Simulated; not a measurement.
# Na2As4In2Rb4, RPBE: a self-consistent calculation at fixed positions

Program: an electronic-structure code (development build), plane waves with its own PAW datasets. The cell is a known structure type with other elements put in, at an estimated volume, with no exact symmetry. It was generated, and needn't be a real material.

## Input

Lengths are in Å, energies in eV and positions fractional. Keys for the starting density, mixing and convergence are left out.

```yaml
crystal:
  lattice:
    - [0.0192059, -0.01963764, 6.90497985]
    - [6.77394658, -0.00807242, 0.019172]
    - [3.36825696, 7.68045982, -3.46503528]
  atoms:
    - { symbol: Na, position: [0.19079, 0.065908, 0.947404] }
    - { symbol: Na, position: [0.735997, 0.028701, 0.987254] }
    - { symbol: As, position: [0.587231, 0.579222, 0.241762] }
    - { symbol: As, position: [0.372244, 0.39777, 0.776957] }
    - { symbol: As, position: [0.889142, 0.819644, 0.772231] }
    - { symbol: As, position: [0.058271, 0.170937, 0.173952] }
    - { symbol: In, position: [0.760368, 0.471276, 0.024047] }
    - { symbol: In, position: [0.227748, 0.516462, 0.047055] }
    - { symbol: Rb, position: [0.8262, 0.395189, 0.634937] }
    - { symbol: Rb, position: [0.17885, 0.517627, 0.411082] }
    - { symbol: Rb, position: [0.626429, 0.0872, 0.348395] }
    - { symbol: Rb, position: [0.325131, 0.933083, 0.647216] }
kpoints:
  mp_grid: { grid: [3, 3, 3], shift: [0.0, 0.0, 0.5] }
magnetization:
  spin_polarized: true
scf:
  occupations: { method: gaussian, width: 0.0203 }
hamiltonian:
  pseudopotentials: { kind: paw }
  xc: rpbe
basis:
  ecutwfc: 420
```

## Result

- Free energy: -46737.9101 eV per cell, -3894.8258 eV per atom (its zero depends on the PAW datasets)
- Energy extrapolated to zero smearing: -46737.9101 eV per cell
- Valence electrons: 140
- k-points at the start of the run: 14
- Spin: collinear, with every site's spin moment under 0.01 μB

Electrons near each atom are the smooth valence density's integral over a sphere (radii in Å: Na 1.40, As 1.40, In 1.40, Rb 1.40). The spheres may overlap, only waves up to 11 Å⁻¹ are summed, and the values aren't ionic charges.

| Atom | Electrons |
|---|---|
| Na 1 | 8.34 |
| Na 2 | 8.34 |
| As 3 | 14.05 |
| As 4 | 14.02 |
| As 5 | 13.97 |
| As 6 | 14.20 |
| In 7 | 11.45 |
| In 8 | 11.46 |
| Rb 9 | 7.52 |
| Rb 10 | 7.53 |
| Rb 11 | 7.52 |
| Rb 12 | 7.49 |

Long-wave Fourier components of the smooth valence density, as its integral over the cell times exp(-iG·r), in electrons:

| h k l | d, Å | Re | Im |
|---|---|---|---|
| 0 0 1 | 7.675 | 30.1 | 1.21 |
| 1 0 -1 | 6.311 | 4.32 | -2.86 |
| 1 0 0 | 6.284 | 4.63 | 0.40 |
| 0 1 0 | 6.203 | -17.4 | -11.3 |
| 0 1 1 | 6.192 | -11.5 | 1.16 |
| 1 1 0 | 4.849 | 4.90 | 0.98 |
| 1 -1 -1 | 4.822 | -1.54 | 0.23 |
| 1 0 -2 | 4.122 | 9.30 | 6.65 |
| 1 1 -1 | 4.110 | 29.0 | 3.60 |
| 1 0 1 | 4.100 | 12.9 | 4.22 |
| 1 1 1 | 4.089 | -21.4 | -9.41 |
| 0 1 -1 | 4.087 | 6.35 | -14.8 |
| 1 -1 -2 | 4.087 | -38.5 | -0.75 |
| 1 -1 0 | 4.079 | 24.7 | 6.21 |

This state isn't known to be the ground state.
